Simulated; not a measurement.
# SbSe4Na3, r2SCAN: a self-consistent calculation at fixed positions

Program: an electronic-structure code (development build), plane waves with its own PAW datasets. The cell is strained, with displaced atoms. It was generated, and needn't be a real material.

## Input

Lengths are in Å, energies in eV and positions fractional. Keys for the starting density, mixing and convergence are left out.

```yaml
crystal:
  lattice:
    - [-3.582615, 3.845034, 3.769424]
    - [3.640442, -3.81118, 3.793396]
    - [3.598092, 3.826657, -3.735569]
  atoms:
    - { symbol: Sb, position: [0.978807, 0.014168, 0.005869] }
    - { symbol: Se, position: [0.359294, 0.354139, 0.387229] }
    - { symbol: Se, position: [0.618622, 0.041234, 0.00628] }
    - { symbol: Se, position: [0.030479, 0.025011, 0.619505] }
    - { symbol: Se, position: [0.013213, 0.600743, 0.018601] }
    - { symbol: Na, position: [0.019843, 0.503745, 0.538819] }
    - { symbol: Na, position: [0.464051, 0.957041, 0.466421] }
    - { symbol: Na, position: [0.475775, 0.449917, 0.97617] }
kpoints:
  mp_grid: { grid: [4, 4, 4], shift: [0.0, 0.0, 0.0] }
magnetization:
  spin_polarized: false
scf:
  occupations: { method: fermi_dirac, width: 0.0156 }
  lower_state_search: "off"
hamiltonian:
  pseudopotentials: { kind: paw }
  xc: r2scan
basis:
  ecutwfc: 500
```

## Result

- Free energy: -32883.7239 eV per cell, -4110.4655 eV per atom (its zero depends on the PAW datasets)
- Energy extrapolated to zero smearing: -32883.7239 eV per cell
- Valence electrons: 106
- k-points at the start of the run: 36
- Spin: not polarised

Electrons near each atom are the smooth valence density's integral over a sphere (radii in Å: Sb 1.40, Se 1.40, Na 1.40). The spheres may overlap, only waves up to 11 Å⁻¹ are summed, and the values aren't ionic charges.

| Atom | Electrons |
|---|---|
| Sb 1 | 13.14 |
| Se 2 | 15.09 |
| Se 3 | 15.09 |
| Se 4 | 14.98 |
| Se 5 | 14.93 |
| Na 6 | 8.21 |
| Na 7 | 8.20 |
| Na 8 | 8.22 |

Long-wave Fourier components of the smooth valence density, as the integral over the cell of the density times exp(-iG·r), in electrons:

| h k l | d, Å | Re | Im |
|---|---|---|---|
| 1 0 0 | 5.409 | 13.1 | -7.55 |
| 0 1 -1 | 5.362 | 7.73 | -1.74 |
| 0 0 1 | 5.275 | 11.6 | -0.74 |
| 0 1 0 | 5.270 | 11.8 | -9.80 |
| 1 -1 0 | 5.254 | 7.47 | 0.78 |
| 1 0 -1 | 5.188 | 9.30 | 5.73 |
| 1 -1 1 | 3.836 | -9.43 | 2.58 |
| 1 1 -1 | 3.781 | -3.29 | 7.12 |
| 1 -1 -1 | 3.619 | -8.28 | -2.47 |
| 1 0 1 | 3.115 | -1.42 | 30.2 |
| 1 1 0 | 3.099 | -4.08 | 25.1 |
| 2 -1 0 | 3.089 | -0.98 | -20.6 |
| 1 -2 1 | 3.088 | -0.90 | 22.9 |
| 0 1 -2 | 3.080 | -3.71 | 14.4 |

This state isn't known to be the ground state.
